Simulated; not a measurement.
# Sr2FeO6, PBE0: a self-consistent calculation at fixed positions

Program: an electronic-structure code (development build), plane waves with its own PAW datasets. The cell is a crystal's, with a point defect. It was generated, and needn't be a real material.

## Input

Lengths are in Å, energies in eV and positions fractional. Keys for the starting density, mixing and convergence are left out.

```yaml
crystal:
  lattice:
    - [-0.061624, 3.833035, 3.921909]
    - [4.057447, -0.132965, 3.99325]
    - [4.079058, 3.925987, -0.154576]
  atoms:
    - { symbol: Sr, position: [0.273187, 0.224098, 0.25999] }
    - { symbol: Sr, position: [0.75889, 0.752765, 0.727257] }
    - { symbol: Fe, position: [0.545441, 0.46377, 0.473696] }
    - { symbol: O, position: [0.758296, 0.249717, 0.275111] }
    - { symbol: O, position: [0.299477, 0.689769, 0.280742] }
    - { symbol: O, position: [0.229002, 0.778415, 0.744544] }
    - { symbol: O, position: [0.766412, 0.255318, 0.751348] }
    - { symbol: O, position: [0.266578, 0.268276, 0.742685] }
    - { symbol: O, position: [0.730593, 0.706127, 0.245368] }
kpoints:
  mp_grid: { grid: [2, 2, 2], shift: [0, 0, 0] }
magnetization:
  spin_polarized: false
scf:
  occupations: { method: fermi_dirac }
hamiltonian:
  pseudopotentials: { kind: paw }
  xc: pbe0
total_charge: -1
basis:
  ecutwfc: 420
```

## Result

The hybrid ran on the mesh above. Its free energy and density were then corrected to a 4×4×4 mesh, by adding the change that a PBE run showed between the two meshes.

- Free energy: -14962.8764 eV per cell, -1662.5418 eV per atom (its zero depends on the PAW datasets)
- Valence electrons: 73
- k-points at the start of the run: 8
- Spin: not polarised

Electrons near each atom are the smooth valence density's integral over a sphere (radii in Å: Sr 1.40, Fe 1.40, O 0.95). The spheres may overlap, only waves up to 11 Å⁻¹ are summed, and the values aren't ionic charges.

| Atom | Electrons |
|---|---|
| Sr 1 | 7.97 |
| Sr 2 | 7.97 |
| Fe 3 | 17.77 |
| O 4 | 5.68 |
| O 5 | 5.63 |
| O 6 | 5.43 |
| O 7 | 5.50 |
| O 8 | 5.53 |
| O 9 | 5.65 |

Long-wave Fourier components of the smooth valence density, as its integral over the cell times exp(-iG·r), in electrons:

| h k l | d, Å | Re | Im |
|---|---|---|---|
| 0 0 1 | 4.751 | -16.8 | -2.03 |
| 0 1 0 | 4.720 | -15.2 | -3.57 |
| 1 0 0 | 4.603 | -14.7 | 4.07 |
| 1 1 1 | 4.511 | -16.5 | -1.68 |
| 0 1 1 | 4.098 | 9.91 | 7.02 |
| 1 1 0 | 4.029 | 11.3 | -2.12 |
| 1 0 1 | 3.941 | 11.3 | 2.52 |
| 1 0 -1 | 2.904 | 9.94 | -7.61 |
| 0 1 -1 | 2.901 | 11.6 | -1.86 |
| 1 -1 0 | 2.856 | 10.4 | -5.52 |
| 1 2 1 | 2.844 | 11.2 | 4.79 |
| 1 1 2 | 2.825 | 10.3 | 8.17 |
| 2 1 1 | 2.741 | 11.2 | -1.45 |
| 1 1 -1 | 2.480 | -8.38 | 2.28 |

This state isn't known to be the ground state.
